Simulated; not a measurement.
# I2V2O4H8, r2SCAN: a self-consistent calculation at fixed positions

Program: an electronic-structure code (development build), plane waves with its own PAW datasets. The cell is a known structure type with other elements put in, at an estimated volume. It was generated, and needn't be a real material.

## Input

Lengths are in Å, energies in eV and positions fractional. Keys for the starting density, mixing and convergence are left out.

```yaml
crystal:
  lattice:
    - [5.501696, 0.0, 0.0]
    - [2.69454, 6.354116, 0.0]
    - [1.133809, 3.116316, 6.199788]
  atoms:
    - { symbol: I, position: [0.25309, 0.13252, 0.22338] }
    - { symbol: I, position: [0.74691, 0.86748, 0.77662] }
    - { symbol: V, position: [0.297, 0.406, 0.48] }
    - { symbol: V, position: [0.703, 0.594, 0.52] }
    - { symbol: O, position: [0.985, 0.7067, 0.308] }
    - { symbol: O, position: [0.015, 0.2933, 0.692] }
    - { symbol: O, position: [0.606, 0.4825, 0.3072] }
    - { symbol: O, position: [0.394, 0.5175, 0.6928] }
    - { symbol: H, position: [0.979161, 0.710554, 0.167861] }
    - { symbol: H, position: [0.020839, 0.289446, 0.832139] }
    - { symbol: H, position: [0.071801, 0.81468, 0.287168] }
    - { symbol: H, position: [0.928199, 0.18532, 0.712832] }
    - { symbol: H, position: [0.564661, 0.62891, 0.172618] }
    - { symbol: H, position: [0.435339, 0.37109, 0.827382] }
    - { symbol: H, position: [0.72709, 0.363156, 0.263887] }
    - { symbol: H, position: [0.27291, 0.636844, 0.736113] }
kpoints:
  mp_grid: { grid: [4, 3, 3], shift: [0.5, 0.0, 0.5] }
magnetization:
  spin_polarized: false
scf:
  occupations: { method: gaussian, width: 0.0169 }
  lower_state_search: "off"
hamiltonian:
  pseudopotentials: { kind: paw }
  xc: r2scan
basis:
  ecutwfc: 500
```

## Result

- Free energy: -23288.3629 eV per cell, -1455.5227 eV per atom (its zero depends on the PAW datasets)
- Energy extrapolated to zero smearing: -23288.3620 eV per cell
- Valence electrons: 92
- k-points at the start of the run: 18
- Spin: not polarised

Electrons near each atom are the smooth valence density's integral over a sphere (radii in Å: I 1.40, V 1.40, O 0.95, H 0.66). The spheres may overlap, only waves up to 11 Å⁻¹ are summed, and the values aren't ionic charges.

| Atom | Electrons |
|---|---|
| I 1 | 15.09 |
| I 2 | 15.09 |
| V 3 | 12.35 |
| V 4 | 12.35 |
| O 5 | 6.07 |
| O 6 | 6.07 |
| O 7 | 6.06 |
| O 8 | 6.06 |
| H 9 | 1.02 |
| H 10 | 1.02 |
| H 11 | 1.01 |
| H 12 | 1.01 |
| H 13 | 1.02 |
| H 14 | 1.02 |
| H 15 | 1.01 |
| H 16 | 1.01 |

Long-wave Fourier components of the smooth valence density, as its integral over the cell times exp(-iG·r), in electrons:

| h k l | d, Å | Re | Im |
|---|---|---|---|
| 0 0 1 | 6.200 | -24.8 | 0.00 |
| 0 1 0 | 5.677 | -15.0 | 0.00 |
| 0 1 1 | 5.632 | 14.6 | 0.00 |
| 1 0 0 | 5.063 | -3.38 | 0.00 |
| 1 1 0 | 4.719 | -19.2 | 0.00 |
| 1 1 1 | 4.604 | -10.2 | 0.00 |
| 1 0 -1 | 3.976 | 23.4 | 0.00 |
| 1 0 1 | 3.869 | -13.9 | 0.00 |
| 0 1 -1 | 3.480 | 30.0 | 0.00 |
| 0 1 2 | 3.449 | -26.4 | 0.00 |
| 1 2 1 | 3.341 | -11.2 | 0.00 |
| 1 -1 -1 | 3.264 | 18.0 | 0.00 |
| 1 1 -1 | 3.250 | 8.67 | 0.00 |
| 1 -1 0 | 3.242 | 34.6 | 0.00 |

This state isn't known to be the ground state.
